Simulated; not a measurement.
# Tl2S4In2, a composed functional: a self-consistent calculation at fixed positions

Program: an electronic-structure code (development build), plane waves with its own PAW datasets. The cell matches entry 1539469 of the Crystallography Open Database, at 0.980 times its volume per atom.

## Input

Lengths are in Å, energies in eV and positions fractional. Keys for the starting density, mixing and convergence are left out.

```yaml
crystal:
  lattice:
    - [3.783745, 0.0, 0.0]
    - [-1.891873, 3.276823, 0.0]
    - [0.0, 0.0, 14.807256]
  atoms:
    - { symbol: Tl, position: [0.3333, 0.6667, 0.5] }
    - { symbol: S, position: [0.0, 0.0, 0.333] }
    - { symbol: S, position: [0.0, 0.0, 0.667] }
    - { symbol: S, position: [0.3333, 0.6667, 0.167] }
    - { symbol: S, position: [0.3334, 0.6667, 0.833] }
    - { symbol: Tl, position: [0.0, 0.0, 0.0] }
    - { symbol: In, position: [0.6667, 0.3333, 0.25] }
    - { symbol: In, position: [0.6666, 0.3333, 0.75] }
kpoints:
  mp_grid: { grid: [6, 6, 2], shift: [0.0, 0.0, 0.5] }
magnetization:
  spin_polarized: false
scf:
  occupations: { method: fermi_dirac }
  lower_state_search: "off"
hamiltonian:
  pseudopotentials: { kind: paw }
  xc: { exchange: { pbe: 0.69, b88: 0.31 }, correlation: pbe }
basis:
  ecutwfc: 420
```

## Result

- Free energy: -37737.9696 eV per cell, -4717.2462 eV per atom (its zero depends on the PAW datasets)
- Energy extrapolated to zero smearing: -37737.9681 eV per cell
- Valence electrons: 76
- k-points at the start of the run: 36
- Spin: not polarised

Electrons near each atom are the smooth valence density's integral over a sphere (radii in Å: Tl 1.40, S 1.32, In 1.40). The spheres may overlap, only waves up to 11 Å⁻¹ are summed, and the values aren't ionic charges.

| Atom | Electrons |
|---|---|
| Tl 1 | 11.15 |
| S 2 | 5.44 |
| S 3 | 5.44 |
| S 4 | 5.44 |
| S 5 | 5.44 |
| Tl 6 | 11.15 |
| In 7 | 11.67 |
| In 8 | 11.67 |

Long-wave Fourier components of the smooth valence density, as the integral over the cell of the density times exp(-iG·r), in electrons:

| h k l | d, Å | Re | Im |
|---|---|---|---|
| 0 0 2 | 7.404 | -11.0 | 0.00 |
| 0 0 4 | 3.702 | 27.1 | 0.00 |
| 0 1 0 | 3.277 | -1.20 | -2.09 |
| 1 -1 0 | 3.277 | -1.21 | -2.09 |
| 1 0 0 | 3.277 | -1.21 | 2.09 |
| 0 1 1 | 3.199 | 6.59 | -3.81 |
| 0 1 -1 | 3.199 | 6.59 | -3.81 |
| 1 -1 1 | 3.199 | 6.60 | -3.80 |
| 1 -1 -1 | 3.199 | 6.60 | -3.81 |
| 1 0 1 | 3.199 | 6.59 | 3.80 |
| 1 0 -1 | 3.199 | 6.59 | 3.82 |
| 0 1 2 | 2.996 | 9.65 | 16.7 |
| 0 1 -2 | 2.996 | 9.65 | 16.7 |
| 1 -1 2 | 2.996 | 9.65 | 16.7 |

This state isn't known to be the ground state.
